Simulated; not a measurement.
# Tb2As4Cu2, a composed functional: a self-consistent calculation at fixed positions

Program: an electronic-structure code (development build), plane waves with its own PAW datasets. The cell is disordered. It was generated, and needn't be a real material.

## Input

Lengths are in Å, energies in eV and positions fractional. Keys for the starting density, mixing and convergence are left out.

```yaml
crystal:
  lattice:
    - [5.127811, 0.011664, 0.739086]
    - [-0.01097, 6.047572, -0.15264]
    - [-0.047868, -0.055614, 5.49587]
  atoms:
    - { symbol: Tb, position: [0.070776, 0.499264, 0.571898] }
    - { symbol: Tb, position: [0.47181, 0.457485, 0.015255] }
    - { symbol: As, position: [0.615432, 0.990613, 0.896342] }
    - { symbol: As, position: [0.592046, 0.135716, 0.481041] }
    - { symbol: As, position: [0.575702, 0.730677, 0.543318] }
    - { symbol: As, position: [0.062397, 0.023244, 0.674476] }
    - { symbol: Cu, position: [0.954114, 0.22017, 0.129708] }
    - { symbol: Cu, position: [0.25211, 0.893525, 0.239095] }
kpoints:
  mp_grid: { grid: [4, 3, 4], shift: [0.5, 0.0, 0.5] }
magnetization:
  spin_polarized: false
scf:
  occupations: { method: gaussian, width: 0.0377 }
  lower_state_search: "off"
hamiltonian:
  pseudopotentials: { kind: paw }
  xc: { exchange: pbe, correlation: lyp }
basis:
  ecutwfc: 420
```

## Result

- Free energy: -52535.6004 eV per cell, -6566.9500 eV per atom (its zero depends on the PAW datasets)
- Energy extrapolated to zero smearing: -52535.5921 eV per cell
- Valence electrons: 136
- k-points at the start of the run: 24
- Spin: not polarised

Electrons near each atom are the smooth valence density's integral over a sphere (radii in Å: Tb 1.40, As 1.40, Cu 1.40). The spheres may overlap, only waves up to 11 Å⁻¹ are summed, and the values aren't ionic charges.

| Atom | Electrons |
|---|---|
| Tb 1 | 16.90 |
| Tb 2 | 16.88 |
| As 3 | 14.26 |
| As 4 | 14.12 |
| As 5 | 14.19 |
| As 6 | 14.08 |
| Cu 7 | 18.47 |
| Cu 8 | 18.46 |

Long-wave Fourier components of the smooth valence density, as its integral over the cell times exp(-iG·r), in electrons:

| h k l | d, Å | Re | Im |
|---|---|---|---|
| 0 1 0 | 6.046 | 18.7 | -8.70 |
| 0 0 1 | 5.443 | -6.52 | -3.14 |
| 1 0 0 | 5.134 | -4.82 | -5.29 |
| 0 1 -1 | 4.118 | 4.87 | -11.7 |
| 1 0 1 | 4.013 | -18.4 | 0.05 |
| 0 1 1 | 3.976 | -5.03 | -18.5 |
| 1 1 0 | 3.917 | 12.4 | -13.5 |
| 1 -1 0 | 3.910 | -12.0 | 20.2 |
| 1 0 -1 | 3.508 | 5.67 | 3.44 |
| 1 -1 1 | 3.382 | 6.26 | 17.3 |
| 1 1 1 | 3.306 | 2.08 | -20.6 |
| 1 1 -1 | 3.066 | 38.2 | 14.7 |
| 0 2 0 | 3.023 | 19.8 | 0.74 |
| 1 -1 -1 | 3.003 | 21.0 | -6.69 |

A later search on this cell and these settings reached a state 1.8 meV per atom lower, so the state above isn't the ground state.
